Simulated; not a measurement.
# NaP, a composed functional: a self-consistent calculation at fixed positions

Program: an electronic-structure code (development build), plane waves with its own PAW datasets. The cell is a known structure type with other elements put in, at an estimated volume. It was generated, and needn't be a real material.

## Input

Lengths are in Å, energies in eV and positions fractional. Keys for the starting density, mixing and convergence are left out.

```yaml
crystal:
  lattice:
    - [0.0, 2.736018, 2.736018]
    - [2.736018, 0.0, 2.736018]
    - [2.736018, 2.736018, 0.0]
  atoms:
    - { symbol: Na, position: [0.0, 0.0, 0.0] }
    - { symbol: P, position: [0.5, 0.5, 0.5] }
kpoints:
  mp_grid: { grid: [6, 6, 6], shift: [0.0, 0.0, 0.0] }
magnetization:
  spin_polarized: false
scf:
  occupations: { method: cold, width: 0.0175 }
  lower_state_search: "off"
hamiltonian:
  pseudopotentials: { kind: paw }
  xc:
    exchange: { pbe: { weight: 1.0, kappa: 0.845, mu: 0.2755 } }
    correlation: pbe
basis:
  ecutwfc: 420
```

## Result

- Free energy: -2257.7413 eV per cell, -1128.8706 eV per atom (its zero depends on the PAW datasets)
- Energy extrapolated to zero smearing: -2257.7412 eV per cell
- Valence electrons: 14
- k-points at the start of the run: 16
- Spin: not polarised

Electrons near each atom are the smooth valence density's integral over a sphere (radii in Å: Na 1.40, P 1.39). The spheres may overlap, only waves up to 11 Å⁻¹ are summed, and the values aren't ionic charges.

| Atom | Electrons |
|---|---|
| Na 1 | 8.51 |
| P 2 | 4.08 |

Long-wave Fourier components of the smooth valence density, as the integral over the cell of the density times exp(-iG·r), in electrons:

| h k l | d, Å | Re | Im |
|---|---|---|---|
| 0 0 1 | 3.159 | 4.87 | 0.00 |
| 0 1 0 | 3.159 | 4.87 | 0.00 |
| 1 0 0 | 3.159 | 4.87 | 0.00 |
| 1 1 1 | 3.159 | 4.87 | 0.00 |
| 0 1 1 | 2.736 | 7.73 | 0.00 |
| 1 0 1 | 2.736 | 7.73 | 0.00 |
| 1 1 0 | 2.736 | 7.73 | 0.00 |
| 0 1 -1 | 1.935 | 5.43 | 0.00 |
| 1 0 -1 | 1.935 | 5.43 | 0.00 |
| 1 1 2 | 1.935 | 5.43 | 0.00 |
| 1 2 1 | 1.935 | 5.43 | 0.00 |
| 1 -1 0 | 1.935 | 5.43 | 0.00 |
| 2 1 1 | 1.935 | 5.43 | 0.00 |
| 0 1 2 | 1.650 | 4.54 | 0.00 |

This state isn't known to be the ground state.
